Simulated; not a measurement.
# HgCdPr2Cs2Se6, PBE: a self-consistent calculation at fixed positions

Program: an electronic-structure code (development build), plane waves with its own PAW datasets. The cell is a crystal's, with a point defect. It was generated, and needn't be a real material.

## Input

Lengths are in Å, energies in eV and positions fractional. Keys for the starting density, mixing and convergence are left out.

```yaml
crystal:
  lattice:
    - [4.347427, -0.000521, -0.001173]
    - [2.174659, -7.880566, -0.001712]
    - [0.003039, -0.001608, -11.263022]
  atoms:
    - { symbol: Hg, position: [0.455816, 0.08712, 0.755282] }
    - { symbol: Cd, position: [0.53749, 0.915565, 0.244511] }
    - { symbol: Pr, position: [0.015942, 0.004605, 0.994132] }
    - { symbol: Pr, position: [0.995157, 0.000912, 0.50442] }
    - { symbol: Cs, position: [0.749864, 0.513353, 0.753458] }
    - { symbol: Cs, position: [0.265732, 0.487369, 0.247587] }
    - { symbol: Se, position: [0.360061, 0.255165, 0.952634] }
    - { symbol: Se, position: [0.619902, 0.737938, 0.449167] }
    - { symbol: Se, position: [0.637651, 0.755122, 0.051802] }
    - { symbol: Se, position: [0.386867, 0.250177, 0.548968] }
    - { symbol: Se, position: [0.071635, 0.873818, 0.753299] }
    - { symbol: Se, position: [0.935974, 0.123074, 0.251312] }
kpoints:
  mp_grid: { grid: [4, 3, 2], shift: [0.0, 0.0, 0.5] }
magnetization:
  spin_polarized: false
scf:
  occupations: { method: fermi_dirac }
  lower_state_search: "off"
hamiltonian:
  pseudopotentials: { kind: paw }
  xc: pbe
basis:
  ecutwfc: 420
```

## Result

- Free energy: -80107.2878 eV per cell, -6675.6073 eV per atom (its zero depends on the PAW datasets)
- Energy extrapolated to zero smearing: -80106.7567 eV per cell
- Valence electrons: 180
- k-points at the start of the run: 12
- Spin: not polarised

Electrons near each atom are the smooth valence density's integral over a sphere (radii in Å: Hg 1.40, Cd 1.40, Pr 1.40, Cs 1.40, Se 1.40). The spheres may overlap, only waves up to 11 Å⁻¹ are summed, and the values aren't ionic charges.

| Atom | Electrons |
|---|---|
| Hg 1 | 18.64 |
| Cd 2 | 18.80 |
| Pr 3 | 10.38 |
| Pr 4 | 10.35 |
| Cs 5 | 6.70 |
| Cs 6 | 6.71 |
| Se 7 | 15.06 |
| Se 8 | 15.00 |
| Se 9 | 15.08 |
| Se 10 | 15.02 |
| Se 11 | 15.08 |
| Se 12 | 15.07 |

Long-wave Fourier components of the smooth valence density, as its integral over the cell times exp(-iG·r), in electrons:

| h k l | d, Å | Re | Im |
|---|---|---|---|
| 0 0 1 | 11.263 | 1.79 | 0.08 |
| 0 1 0 | 7.880 | 59.6 | -0.33 |
| 0 1 1 | 6.458 | 16.7 | 0.18 |
| 0 1 -1 | 6.456 | -12.7 | -0.12 |
| 0 0 2 | 5.631 | -9.80 | 0.66 |
| 0 1 2 | 4.582 | -19.0 | -1.64 |
| 0 1 -2 | 4.581 | -20.6 | -0.55 |
| 1 1 0 | 4.191 | -26.7 | -1.53 |
| 1 0 0 | 4.191 | -27.3 | -1.27 |
| 0 2 0 | 3.940 | -11.7 | -0.53 |
| 1 1 1 | 3.929 | -23.1 | 0.65 |
| 1 0 1 | 3.928 | 21.8 | 0.02 |
| 1 1 -1 | 3.927 | 15.2 | -1.37 |
| 1 0 -1 | 3.927 | -18.7 | -3.39 |

This state isn't known to be the ground state.
